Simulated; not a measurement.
# La2Sb2, a composed functional: a self-consistent calculation at fixed positions

Program: an electronic-structure code (development build), plane waves with its own PAW datasets. The cell is strained, with displaced atoms. It was generated, and needn't be a real material.

## Input

Lengths are in Å, energies in eV and positions fractional. Keys for the starting density, mixing and convergence are left out.

```yaml
crystal:
  lattice:
    - [-3.189475, -0.071348, 3.15308]
    - [3.137113, -0.015349, 3.100718]
    - [0.055999, 6.33674, -0.086697]
  atoms:
    - { symbol: La, position: [0.980708, 0.01955, 0.998297] }
    - { symbol: La, position: [0.499822, 0.519643, 0.508756] }
    - { symbol: Sb, position: [0.0236, 0.958385, 0.496969] }
    - { symbol: Sb, position: [0.462024, 0.517504, 0.020994] }
kpoints:
  mp_grid: { grid: [4, 4, 3], shift: [0.0, 0.0, 0.0] }
magnetization:
  spin_polarized: false
scf:
  occupations: { method: fermi_dirac, width: 0.036 }
  lower_state_search: "off"
hamiltonian:
  pseudopotentials: { kind: paw }
  xc:
    exchange: { pbe: { weight: 1.0, kappa: 0.78, mu: 0.1694 } }
    correlation: lda
basis:
  ecutwfc: 420
```

## Result

- Free energy: -25527.3947 eV per cell, -6381.8487 eV per atom (its zero depends on the PAW datasets)
- Energy extrapolated to zero smearing: -25527.3936 eV per cell
- Valence electrons: 52
- k-points at the start of the run: 26
- Spin: not polarised

Electrons near each atom are the smooth valence density's integral over a sphere (radii in Å: La 1.40, Sb 1.40). The spheres may overlap, only waves up to 11 Å⁻¹ are summed, and the values aren't ionic charges.

| Atom | Electrons |
|---|---|
| La 1 | 8.27 |
| La 2 | 8.30 |
| Sb 3 | 13.43 |
| Sb 4 | 13.42 |

Long-wave Fourier components of the smooth valence density, as its integral over the cell times exp(-iG·r), in electrons:

| h k l | d, Å | Re | Im |
|---|---|---|---|
| 0 0 1 | 6.334 | -0.11 | -1.44 |
| 1 0 0 | 4.483 | 0.13 | -3.73 |
| 0 1 0 | 4.410 | -0.33 | 4.31 |
| 1 0 -1 | 3.716 | -9.33 | -1.16 |
| 0 1 -1 | 3.632 | -9.87 | -3.82 |
| 0 1 1 | 3.607 | -9.53 | -1.93 |
| 1 0 1 | 3.605 | -10.0 | 0.64 |
| 0 0 2 | 3.167 | 27.2 | -2.49 |
| 1 -1 0 | 3.163 | 26.0 | 1.04 |
| 1 1 0 | 3.126 | 26.9 | 1.74 |
| 1 -1 -1 | 2.849 | -0.21 | 7.70 |
| 1 1 -1 | 2.834 | -0.25 | 1.57 |
| 1 -1 1 | 2.810 | 0.36 | 5.70 |
| 1 1 1 | 2.773 | 0.11 | -0.47 |

This state isn't known to be the ground state.
